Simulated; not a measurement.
# Mn2Ge2S4Br2, a composed functional: a self-consistent calculation at fixed positions

Program: an electronic-structure code (development build), plane waves with its own PAW datasets. The cell is a known structure type with other elements put in, at an estimated volume. It was generated, and needn't be a real material.

## Input

Lengths are in Å, energies in eV and positions fractional. Keys for the starting density, mixing and convergence are left out.

```yaml
crystal:
  lattice:
    - [0.0, 3.787002, 0.0]
    - [6.229391, -1.893501, 0.0]
    - [0.164504, 0.0, -9.42452]
  atoms:
    - { symbol: Mn, position: [0.0, 0.0, 0.5] }
    - { symbol: Ge, position: [0.291, 0.582, 0.8094] }
    - { symbol: Ge, position: [0.709, 0.418, 0.1906] }
    - { symbol: S, position: [0.924, 0.848, 0.757] }
    - { symbol: S, position: [0.076, 0.152, 0.243] }
    - { symbol: Br, position: [0.366, 0.732, 0.4299] }
    - { symbol: Br, position: [0.634, 0.268, 0.5701] }
    - { symbol: S, position: [0.36, 0.72, 0.04884] }
    - { symbol: S, position: [0.64, 0.28, 0.95116] }
    - { symbol: Mn, position: [0.0, 0.0, 0.0] }
kpoints:
  mp_grid: { grid: [5, 3, 2], shift: [0.0, 0.0, 0.0] }
magnetization:
  spin_polarized: false
scf:
  occupations: { method: gaussian, width: 0.2962 }
  lower_state_search: "off"
hamiltonian:
  pseudopotentials: { kind: paw }
  xc: { exchange: { rpbe: 0.4, b88: 0.6 }, correlation: pbe }
basis:
  ecutwfc: 420
```

## Result

- Free energy: -25624.8683 eV per cell, -2562.4868 eV per atom (its zero depends on the PAW datasets)
- Energy extrapolated to zero smearing: -25624.5285 eV per cell
- Valence electrons: 96
- k-points at the start of the run: 16
- Spin: not polarised

Electrons near each atom are the smooth valence density's integral over a sphere (radii in Å: Mn 1.40, Ge 1.40, S 1.32, Br 1.40). The spheres may overlap, only waves up to 11 Å⁻¹ are summed, and the values aren't ionic charges.

| Atom | Electrons |
|---|---|
| Mn 1 | 14.10 |
| Ge 2 | 12.59 |
| Ge 3 | 12.59 |
| S 4 | 5.26 |
| S 5 | 5.26 |
| Br 6 | 6.03 |
| Br 7 | 6.03 |
| S 8 | 5.23 |
| S 9 | 5.23 |
| Mn 10 | 14.12 |

Long-wave Fourier components of the smooth valence density, as its integral over the cell times exp(-iG·r), in electrons:

| h k l | d, Å | Re | Im |
|---|---|---|---|
| 0 0 1 | 9.425 | 9.13 | 0.00 |
| 0 1 0 | 6.228 | 7.91 | 0.00 |
| 0 1 1 | 5.238 | -19.2 | 0.00 |
| 0 1 -1 | 5.155 | 3.35 | 0.00 |
| 0 0 2 | 4.712 | 12.8 | 0.00 |
| 0 1 2 | 3.790 | 21.5 | 0.00 |
| 0 1 -2 | 3.727 | 40.6 | 0.00 |
| 1 0 0 | 3.623 | 14.1 | 0.00 |
| 1 -1 0 | 3.623 | 14.1 | 0.00 |
| 1 0 1 | 3.388 | 10.6 | 0.00 |
| 1 -1 -1 | 3.388 | 10.6 | 0.00 |
| 1 0 -1 | 3.376 | -13.1 | 0.00 |
| 1 -1 1 | 3.376 | -13.1 | 0.00 |
| 0 0 3 | 3.142 | -16.5 | 0.00 |

This state isn't known to be the ground state.
